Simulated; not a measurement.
# SnH4C, a composed functional: a self-consistent calculation at fixed positions

Program: an electronic-structure code (development build), plane waves with its own PAW datasets. The system is an isolated atom, molecule or cluster in a periodic box.

## Input

Lengths are in Å, energies in eV and positions fractional. Keys for the starting density, mixing and convergence are left out.

```yaml
crystal:
  lattice:
    - [12.389375, 0.0, 0.0]
    - [0.0, 12.389375, 0.0]
    - [0.0, 0.0, 12.389375]
  atoms:
    - { symbol: Sn, position: [0.5, 0.5, 0.5] }
    - { symbol: H, position: [0.609709584, 0.5, 0.576108887] }
    - { symbol: C, position: [0.365128665, 0.5, 0.593564361] }
    - { symbol: H, position: [0.388612478, 0.5, 0.67835084] }
    - { symbol: H, position: [0.317604614, 0.571923526, 0.575994288] }
    - { symbol: H, position: [0.317604614, 0.428076474, 0.575994288] }
kpoints:
  mp_grid: { grid: [1, 1, 1], shift: [0.0, 0.0, 0.0] }
magnetization:
  spin_polarized: false
scf:
  occupations: { method: fermi_dirac }
  lower_state_search: "off"
hamiltonian:
  pseudopotentials: { kind: paw }
  xc: { exchange: { rpbe: 0.27, slater: 0.73 }, correlation: pbe }
basis:
  ecutwfc: 420
```

## Result

- Free energy: -6179.1594 eV per cell, -1029.8599 eV per atom (its zero depends on the PAW datasets)
- Energy extrapolated to zero smearing: -6179.1571 eV per cell
- Valence electrons: 22
- k-points at the start of the run: 1
- Spin: not polarised

Electrons near each atom are the smooth valence density's integral over a sphere (radii in Å: Sn 1.40, H 0.66, C 1.06). The spheres may overlap, only waves up to 11 Å⁻¹ are summed, and the values aren't ionic charges.

| Atom | Electrons |
|---|---|
| Sn 1 | 12.48 |
| H 2 | 0.68 |
| C 3 | 4.49 |
| H 4 | 0.85 |
| H 5 | 0.84 |
| H 6 | 0.84 |

Long-wave Fourier components of the smooth valence density, as its integral over the cell times exp(-iG·r), in electrons:

| h k l | d, Å | Re | Im |
|---|---|---|---|
| 0 0 1 | 12.389 | -19.6 | 4.26 |
| 0 1 0 | 12.389 | -21.1 | 0.00 |
| 1 0 0 | 12.389 | -18.3 | -4.61 |
| 0 1 1 | 8.761 | 18.9 | -4.08 |
| 0 1 -1 | 8.761 | 18.9 | 4.08 |
| 1 0 1 | 8.761 | 19.2 | 0.94 |
| 1 0 -1 | 8.761 | 14.0 | 6.15 |
| 1 1 0 | 8.761 | 17.6 | 4.32 |
| 1 -1 0 | 8.761 | 17.6 | 4.32 |
| 1 1 1 | 7.153 | -18.5 | -0.79 |
| 1 1 -1 | 7.153 | -13.6 | -5.83 |
| 1 -1 1 | 7.153 | -18.5 | -0.79 |
| 1 -1 -1 | 7.153 | -13.6 | -5.83 |
| 0 0 2 | 6.195 | 14.1 | -6.04 |

This state isn't known to be the ground state.
